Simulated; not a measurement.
# Hf2Si2Te2, PBE: a self-consistent calculation at fixed positions

Program: an electronic-structure code (development build), plane waves with its own PAW datasets. The cell is disordered. It was generated, and needn't be a real material.

## Input

Lengths are in Å, energies in eV and positions fractional. Keys for the starting density, mixing and convergence are left out.

```yaml
crystal:
  lattice:
    - [5.123879, 0.510569, 1.062564]
    - [-1.015732, 5.213454, -0.314797]
    - [-0.62488, -0.002281, 5.105592]
  atoms:
    - { symbol: Hf, position: [0.462445, 0.373251, 0.403484] }
    - { symbol: Hf, position: [0.729015, 0.120804, 0.867764] }
    - { symbol: Si, position: [0.221722, 0.396936, 0.9258] }
    - { symbol: Si, position: [0.330395, 0.823989, 0.174433] }
    - { symbol: Te, position: [0.235427, 0.83176, 0.683597] }
    - { symbol: Te, position: [0.842117, 0.846999, 0.346213] }
kpoints:
  mp_grid: { grid: [4, 4, 4], shift: [0.0, 0.0, 0.5] }
magnetization:
  spin_polarized: false
scf:
  occupations: { method: fermi_dirac }
  lower_state_search: "off"
hamiltonian:
  pseudopotentials: { kind: paw }
  xc: pbe
basis:
  ecutwfc: 420
```

## Result

- Free energy: -46672.1881 eV per cell, -7778.6980 eV per atom (its zero depends on the PAW datasets)
- Energy extrapolated to zero smearing: -46672.0997 eV per cell
- Valence electrons: 92
- k-points at the start of the run: 32
- Spin: not polarised

Electrons near each atom are the smooth valence density's integral over a sphere (radii in Å: Hf 1.40, Si 1.40, Te 1.40). The spheres may overlap, only waves up to 11 Å⁻¹ are summed, and the values aren't ionic charges.

| Atom | Electrons |
|---|---|
| Hf 1 | 23.82 |
| Hf 2 | 23.81 |
| Si 3 | 3.25 |
| Si 4 | 3.47 |
| Te 5 | 14.30 |
| Te 6 | 14.21 |

Long-wave Fourier components of the smooth valence density, as its integral over the cell times exp(-iG·r), in electrons:

| h k l | d, Å | Re | Im |
|---|---|---|---|
| 0 1 0 | 5.290 | 13.5 | -8.48 |
| 1 0 0 | 5.213 | -17.1 | 9.93 |
| 0 0 1 | 5.124 | -12.3 | 3.75 |
| 1 -1 0 | 3.915 | 2.40 | -2.39 |
| 1 0 1 | 3.808 | 10.2 | 19.7 |
| 0 1 -1 | 3.733 | 11.6 | -23.6 |
| 0 1 1 | 3.631 | 16.5 | 9.79 |
| 1 1 0 | 3.540 | 26.4 | 37.1 |
| 1 0 -1 | 3.518 | 9.73 | 8.00 |
| 1 -1 1 | 3.238 | -33.4 | -14.7 |
| 1 -1 -1 | 2.998 | -14.8 | 49.6 |
| 1 1 1 | 2.962 | 5.25 | 6.23 |
| 1 1 -1 | 2.866 | -9.72 | -17.6 |
| 0 2 0 | 2.645 | -6.85 | 16.1 |

This state isn't known to be the ground state.
